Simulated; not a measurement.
# Ni2Ga3, a composed functional: a self-consistent calculation at fixed positions

Program: an electronic-structure code (development build), plane waves with its own PAW datasets. The cell matches entry 7221118 of the Crystallography Open Database, at 1.037 times its volume per atom.

## Input

Lengths are in Å, energies in eV and positions fractional. Keys for the starting density, mixing and convergence are left out.

```yaml
crystal:
  lattice:
    - [2.049585, 3.549983, 0.0]
    - [-2.049585, 3.549983, 0.0]
    - [0.0, 0.0, 4.949369]
  atoms:
    - { symbol: Ni, position: [0.3333, 0.3334, 0.138] }
    - { symbol: Ni, position: [0.6667, 0.6666, 0.862] }
    - { symbol: Ga, position: [0.0, 0.0, 0.0] }
    - { symbol: Ga, position: [0.3333, 0.3334, 0.625] }
    - { symbol: Ga, position: [0.6667, 0.6666, 0.375] }
kpoints:
  mp_grid: { grid: [5, 5, 4], shift: [0.0, 0.0, 0.0] }
magnetization:
  spin_polarized: false
scf:
  occupations: { method: tetrahedron }
  lower_state_search: "off"
hamiltonian:
  pseudopotentials: { kind: paw }
  xc: { exchange: r2scan, correlation: pbesol }
basis:
  ecutwfc: 500
```

## Result

- Free energy: -23087.5386 eV per cell, -4617.5077 eV per atom (its zero depends on the PAW datasets)
- Valence electrons: 75
- k-points at the start of the run: 33
- Spin: not polarised

Electrons near each atom are the smooth valence density's integral over a sphere (radii in Å: Ni 1.38, Ga 1.40). The spheres may overlap, only waves up to 11 Å⁻¹ are summed, and the values aren't ionic charges.

| Atom | Electrons |
|---|---|
| Ni 1 | 17.88 |
| Ni 2 | 17.88 |
| Ga 3 | 12.19 |
| Ga 4 | 12.17 |
| Ga 5 | 12.17 |

Long-wave Fourier components of the smooth valence density, as its integral over the cell times exp(-iG·r), in electrons:

| h k l | d, Å | Re | Im |
|---|---|---|---|
| 0 0 1 | 4.949 | 16.3 | 0.00 |
| 0 1 0 | 3.550 | -14.8 | 0.00 |
| 1 0 0 | 3.550 | -14.7 | 0.00 |
| 1 1 0 | 3.550 | -14.7 | 0.00 |
| 0 1 1 | 2.885 | -0.33 | 0.00 |
| 0 1 -1 | 2.885 | 13.4 | 0.00 |
| 1 0 1 | 2.885 | -0.33 | 0.00 |
| 1 0 -1 | 2.885 | 13.4 | 0.00 |
| 1 1 1 | 2.885 | 13.4 | 0.00 |
| 1 1 -1 | 2.885 | -0.33 | 0.00 |
| 0 0 2 | 2.475 | 4.16 | 0.00 |
| 1 -1 0 | 2.050 | 42.5 | 0.00 |
| 1 2 0 | 2.050 | 42.5 | 0.00 |
| 2 1 0 | 2.050 | 42.5 | 0.00 |

This state isn't known to be the ground state.
